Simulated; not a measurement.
# In5CaO8, PBE: a self-consistent calculation at fixed positions

Program: an electronic-structure code (development build), plane waves with its own PAW datasets. The cell is a known structure type with other elements put in, then strained and with its atoms displaced. It was generated, and needn't be a real material.

## Input

Lengths are in Å, energies in eV and positions fractional. Keys for the starting density, mixing and convergence are left out.

```yaml
crystal:
  lattice:
    - [-0.022563, 0.087443, 5.38053]
    - [4.302523, -4.748143, 2.594214]
    - [4.21511, 4.649571, -2.630298]
  atoms:
    - { symbol: In, position: [0.64822, 0.11401, 0.440809] }
    - { symbol: In, position: [0.308847, 0.859109, 0.539751] }
    - { symbol: In, position: [0.643134, 0.530028, 0.864732] }
    - { symbol: In, position: [0.291657, 0.459567, 0.119363] }
    - { symbol: Ca, position: [0.951063, 0.542747, 0.498074] }
    - { symbol: In, position: [0.004102, 0.973862, 0.003231] }
    - { symbol: O, position: [0.307146, 0.103662, 0.447166] }
    - { symbol: O, position: [0.940931, 0.848746, 0.532943] }
    - { symbol: O, position: [0.272445, 0.525455, 0.872944] }
    - { symbol: O, position: [0.911556, 0.498896, 0.108519] }
    - { symbol: O, position: [0.403525, 0.646639, 0.311926] }
    - { symbol: O, position: [0.744109, 0.333375, 0.649927] }
    - { symbol: O, position: [0.577064, 0.233193, 0.203421] }
    - { symbol: O, position: [0.557612, 0.805374, 0.807025] }
kpoints:
  mp_grid: { grid: [4, 3, 3], shift: [0.5, 0.5, 0.0] }
magnetization:
  spin_polarized: false
scf:
  occupations: { method: fermi_dirac }
  lower_state_search: "off"
hamiltonian:
  pseudopotentials: { kind: paw }
  xc: pbe
basis:
  ecutwfc: 420
```

## Result

- Free energy: -34335.8323 eV per cell, -2452.5595 eV per atom (its zero depends on the PAW datasets)
- Energy extrapolated to zero smearing: -34335.7499 eV per cell
- Valence electrons: 123
- k-points at the start of the run: 18
- Spin: not polarised

Electrons near each atom are the smooth valence density's integral over a sphere (radii in Å: In 1.40, Ca 1.40, O 0.95). The spheres may overlap, only waves up to 11 Å⁻¹ are summed, and the values aren't ionic charges.

| Atom | Electrons |
|---|---|
| In 1 | 12.70 |
| In 2 | 12.55 |
| In 3 | 13.01 |
| In 4 | 13.59 |
| Ca 5 | 8.56 |
| In 6 | 11.10 |
| O 7 | 5.76 |
| O 8 | 5.78 |
| O 9 | 5.81 |
| O 10 | 5.90 |
| O 11 | 5.90 |
| O 12 | 5.81 |
| O 13 | 5.89 |
| O 14 | 5.81 |

Long-wave Fourier components of the smooth valence density, as its integral over the cell times exp(-iG·r), in electrons:

| h k l | d, Å | Re | Im |
|---|---|---|---|
| 0 1 0 | 6.409 | -10.7 | 5.97 |
| 0 0 1 | 6.264 | -7.34 | -1.83 |
| 1 0 0 | 4.745 | -8.86 | 0.09 |
| 0 1 -1 | 4.740 | -9.06 | -0.39 |
| 1 1 -1 | 4.614 | -10.7 | -0.51 |
| 1 0 -1 | 4.564 | 14.4 | -2.26 |
| 1 1 0 | 4.531 | 14.7 | 4.71 |
| 0 1 1 | 4.258 | -32.1 | -2.63 |
| 1 -1 0 | 3.355 | -8.09 | -5.86 |
| 1 0 1 | 3.300 | -5.01 | -1.49 |
| 1 2 -1 | 3.251 | -1.23 | 2.78 |
| 1 1 -2 | 3.224 | -7.70 | 4.17 |
| 0 2 0 | 3.204 | 23.3 | 0.45 |
| 1 -1 -1 | 3.198 | 25.2 | 7.91 |

This state isn't known to be the ground state.
